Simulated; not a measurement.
# Ge2Tb2Au2Ti2O2Br2, PBE: a self-consistent calculation at fixed positions

Program: an electronic-structure code (development build), plane waves with its own PAW datasets. The cell is a stack of two films. It was generated, and needn't be a real material.

## Input

Lengths are in Å, energies in eV and positions fractional. Keys for the starting density, mixing and convergence are left out.

```yaml
crystal:
  lattice:
    - [4.085653, 0.012059, 0.027083]
    - [1.117054, 8.553125, 0.03377]
    - [0.049694, 0.023219, 7.566488]
  atoms:
    - { symbol: Ge, position: [0.295416, 0.693793, 0.172659] }
    - { symbol: Ge, position: [0.042231, 0.223064, 0.095247] }
    - { symbol: Tb, position: [0.695813, 0.937302, 0.120701] }
    - { symbol: Tb, position: [0.490533, 0.342061, 0.35839] }
    - { symbol: Au, position: [0.134376, 0.067507, 0.396715] }
    - { symbol: Au, position: [0.848775, 0.593521, 0.309426] }
    - { symbol: Ti, position: [0.50655, 0.663417, 0.591165] }
    - { symbol: Ti, position: [0.99572, 0.437423, 0.8167] }
    - { symbol: O, position: [0.505707, 0.492386, 0.8163] }
    - { symbol: O, position: [0.011257, 0.59919, 0.596746] }
    - { symbol: Br, position: [0.516134, 0.872666, 0.824617] }
    - { symbol: Br, position: [0.008781, 0.221571, 0.604324] }
kpoints:
  mp_grid: { grid: [5, 2, 3], shift: [0.5, 0.0, 0.5] }
magnetization:
  spin_polarized: false
scf:
  occupations: { method: fermi_dirac }
  lower_state_search: "off"
hamiltonian:
  pseudopotentials: { kind: paw }
  xc: pbe
basis:
  ecutwfc: 420
```

## Result

- Free energy: -66469.6476 eV per cell, -5539.1373 eV per atom (its zero depends on the PAW datasets)
- Energy extrapolated to zero smearing: -66468.7307 eV per cell
- Valence electrons: 154
- k-points at the start of the run: 16
- Spin: not polarised

Electrons near each atom are the smooth valence density's integral over a sphere (radii in Å: Ge 1.40, Tb 1.40, Au 1.40, Ti 1.40, O 0.95, Br 1.40). The spheres may overlap, only waves up to 11 Å⁻¹ are summed, and the values aren't ionic charges.

| Atom | Electrons |
|---|---|
| Ge 1 | 13.06 |
| Ge 2 | 12.88 |
| Tb 3 | 17.00 |
| Tb 4 | 16.96 |
| Au 5 | 18.25 |
| Au 6 | 18.12 |
| Ti 7 | 10.87 |
| Ti 8 | 10.88 |
| O 9 | 5.59 |
| O 10 | 5.63 |
| Br 11 | 6.25 |
| Br 12 | 6.82 |

Long-wave Fourier components of the smooth valence density, as its integral over the cell times exp(-iG·r), in electrons:

| h k l | d, Å | Re | Im |
|---|---|---|---|
| 0 1 0 | 8.550 | -15.3 | 0.62 |
| 0 0 1 | 7.566 | -10.8 | -37.6 |
| 0 1 1 | 5.683 | 10.7 | -7.44 |
| 0 1 -1 | 5.649 | 13.5 | 16.7 |
| 0 2 0 | 4.275 | 5.08 | -15.5 |
| 1 0 0 | 4.050 | 6.67 | 0.39 |
| 1 1 0 | 3.863 | -6.54 | -21.0 |
| 0 0 2 | 3.783 | -16.0 | 0.40 |
| 0 2 1 | 3.732 | -14.0 | 28.0 |
| 0 2 -1 | 3.712 | 9.77 | 14.5 |
| 1 0 1 | 3.589 | 2.55 | 4.61 |
| 1 0 -1 | 3.552 | 0.95 | 9.13 |
| 1 -1 0 | 3.486 | 12.2 | 12.7 |
| 0 1 2 | 3.467 | 39.9 | -23.5 |

This state isn't known to be the ground state.
